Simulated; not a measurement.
# NBrH4, PBE: a self-consistent calculation at fixed positions

Program: an electronic-structure code (development build), plane waves with its own PAW datasets. The cell is strained, with displaced atoms. It was generated, and needn't be a real material.

## Input

Lengths are in Å, energies in eV and positions fractional. Keys for the starting density, mixing and convergence are left out.

```yaml
crystal:
  lattice:
    - [4.130787, -0.001355, -0.079271]
    - [-0.001355, 4.098808, 0.007076]
    - [-0.079271, 0.007076, 4.033268]
  atoms:
    - { symbol: "N", position: [0.987, 0.01951, 0.00142] }
    - { symbol: Br, position: [0.497156, 0.490015, 0.492985] }
    - { symbol: H, position: [0.141723, 0.164173, 0.139396] }
    - { symbol: H, position: [0.156252, 0.867912, 0.850498] }
    - { symbol: H, position: [0.846934, 0.854656, 0.153263] }
    - { symbol: H, position: [0.848075, 0.144236, 0.847578] }
kpoints:
  mp_grid: { grid: [4, 5, 5], shift: [0.5, 0.5, 0.0] }
magnetization:
  spin_polarized: false
scf:
  occupations: { method: fermi_dirac }
  lower_state_search: "off"
hamiltonian:
  pseudopotentials: { kind: paw }
  xc: pbe
basis:
  ecutwfc: 420
```

## Result

- Free energy: -3233.5487 eV per cell, -538.9248 eV per atom (its zero depends on the PAW datasets)
- Energy extrapolated to zero smearing: -3233.5487 eV per cell
- Valence electrons: 16
- k-points at the start of the run: 50
- Spin: not polarised

Electrons near each atom are the smooth valence density's integral over a sphere (radii in Å: N 1.02, Br 1.40, H 0.66). The spheres may overlap, only waves up to 11 Å⁻¹ are summed, and the values aren't ionic charges.

| Atom | Electrons |
|---|---|
| N 1 | 5.57 |
| Br 2 | 6.09 |
| H 3 | 0.93 |
| H 4 | 0.75 |
| H 5 | 0.81 |
| H 6 | 1.03 |

Long-wave Fourier components of the smooth valence density, as its integral over the cell times exp(-iG·r), in electrons:

| h k l | d, Å | Re | Im |
|---|---|---|---|
| 1 0 0 | 4.128 | 1.14 | 0.27 |
| 0 1 0 | 4.099 | 1.18 | -0.87 |
| 0 0 1 | 4.031 | 1.22 | -0.20 |
| 1 0 -1 | 2.942 | 6.89 | 0.22 |
| 1 -1 0 | 2.909 | 6.79 | 0.66 |
| 1 1 0 | 2.908 | 6.79 | 0.03 |
| 0 1 1 | 2.879 | 6.72 | -0.14 |
| 0 1 -1 | 2.869 | 6.68 | -0.48 |
| 1 0 1 | 2.830 | 6.58 | 0.37 |
| 1 -1 -1 | 2.393 | 1.49 | 1.61 |
| 1 1 -1 | 2.387 | 1.52 | -1.09 |
| 1 1 1 | 2.331 | 1.66 | 0.49 |
| 1 -1 1 | 2.326 | 1.67 | -0.23 |
| 2 0 0 | 2.064 | 2.75 | 0.39 |

This state isn't known to be the ground state.
